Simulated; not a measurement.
# Ta2O8SrBa3, PBE: a self-consistent calculation at fixed positions

Program: an electronic-structure code (development build), plane waves with its own PAW datasets. The cell is a crystal's, with a point defect. It was generated, and needn't be a real material.

## Input

Lengths are in Å, energies in eV and positions fractional. Keys for the starting density, mixing and convergence are left out.

```yaml
crystal:
  lattice:
    - [2.959501, 5.358271, 0.017811]
    - [-2.811472, 5.272807, 0.080275]
    - [-0.078421, 0.071097, 7.396068]
  atoms:
    - { symbol: Ta, position: [0.359467, 0.307077, 0.150122] }
    - { symbol: Ta, position: [0.660514, 0.669151, 0.837547] }
    - { symbol: O, position: [0.181836, 0.662904, 0.335738] }
    - { symbol: O, position: [0.144605, 0.173616, 0.328102] }
    - { symbol: O, position: [0.836349, 0.3319, 0.672785] }
    - { symbol: O, position: [0.362941, 0.815161, 0.668961] }
    - { symbol: O, position: [0.827674, 0.82239, 0.671779] }
    - { symbol: Sr, position: [0.003796, 0.987489, 0.508177] }
    - { symbol: Ba, position: [0.967601, 0.018708, 0.002285] }
    - { symbol: O, position: [0.489171, 0.51431, 0.002375] }
    - { symbol: O, position: [0.020004, 0.477792, 0.980858] }
    - { symbol: O, position: [0.488943, 0.006213, 0.009487] }
    - { symbol: Ba, position: [0.354436, 0.334545, 0.656469] }
    - { symbol: Ba, position: [0.662498, 0.666112, 0.341753] }
kpoints:
  mp_grid: { grid: [4, 4, 3], shift: [0.5, 0.5, 0.5] }
magnetization:
  spin_polarized: false
scf:
  occupations: { method: fermi_dirac }
  lower_state_search: "off"
hamiltonian:
  pseudopotentials: { kind: paw }
  xc: pbe
basis:
  ecutwfc: 420
```

## Result

- Free energy: -45811.3346 eV per cell, -3272.2382 eV per atom (its zero depends on the PAW datasets)
- Energy extrapolated to zero smearing: -45811.2493 eV per cell
- Valence electrons: 114
- k-points at the start of the run: 24
- Spin: not polarised

Electrons near each atom are the smooth valence density's integral over a sphere (radii in Å: Ta 1.40, O 0.95, Sr 1.40, Ba 1.40). The spheres may overlap, only waves up to 11 Å⁻¹ are summed, and the values aren't ionic charges.

| Atom | Electrons |
|---|---|
| Ta 1 | 11.33 |
| Ta 2 | 11.41 |
| O 3 | 5.64 |
| O 4 | 5.62 |
| O 5 | 5.68 |
| O 6 | 5.72 |
| O 7 | 5.69 |
| Sr 8 | 8.79 |
| Ba 9 | 7.39 |
| O 10 | 5.70 |
| O 11 | 5.67 |
| O 12 | 5.79 |
| Ba 13 | 7.37 |
| Ba 14 | 7.38 |

Long-wave Fourier components of the smooth valence density, as its integral over the cell times exp(-iG·r), in electrons:

| h k l | d, Å | Re | Im |
|---|---|---|---|
| 0 0 1 | 7.394 | 6.23 | 6.12 |
| 1 1 0 | 5.313 | -4.00 | -4.93 |
| 1 0 0 | 5.132 | -2.83 | -3.13 |
| 0 1 0 | 5.009 | -4.70 | 3.67 |
| 1 1 1 | 4.355 | -1.42 | 3.83 |
| 1 1 -1 | 4.276 | -18.1 | 1.23 |
| 1 0 -1 | 4.236 | 4.51 | 3.40 |
| 0 1 1 | 4.202 | -17.6 | -5.01 |
| 1 0 1 | 4.196 | -28.5 | 0.06 |
| 0 1 -1 | 4.094 | 1.84 | -4.90 |
| 0 0 2 | 3.697 | 1.90 | -4.77 |
| 1 1 2 | 3.062 | 19.5 | 2.06 |
| 2 1 0 | 3.058 | 19.2 | -0.98 |
| 0 1 2 | 3.015 | -6.06 | -7.35 |

This state isn't known to be the ground state.
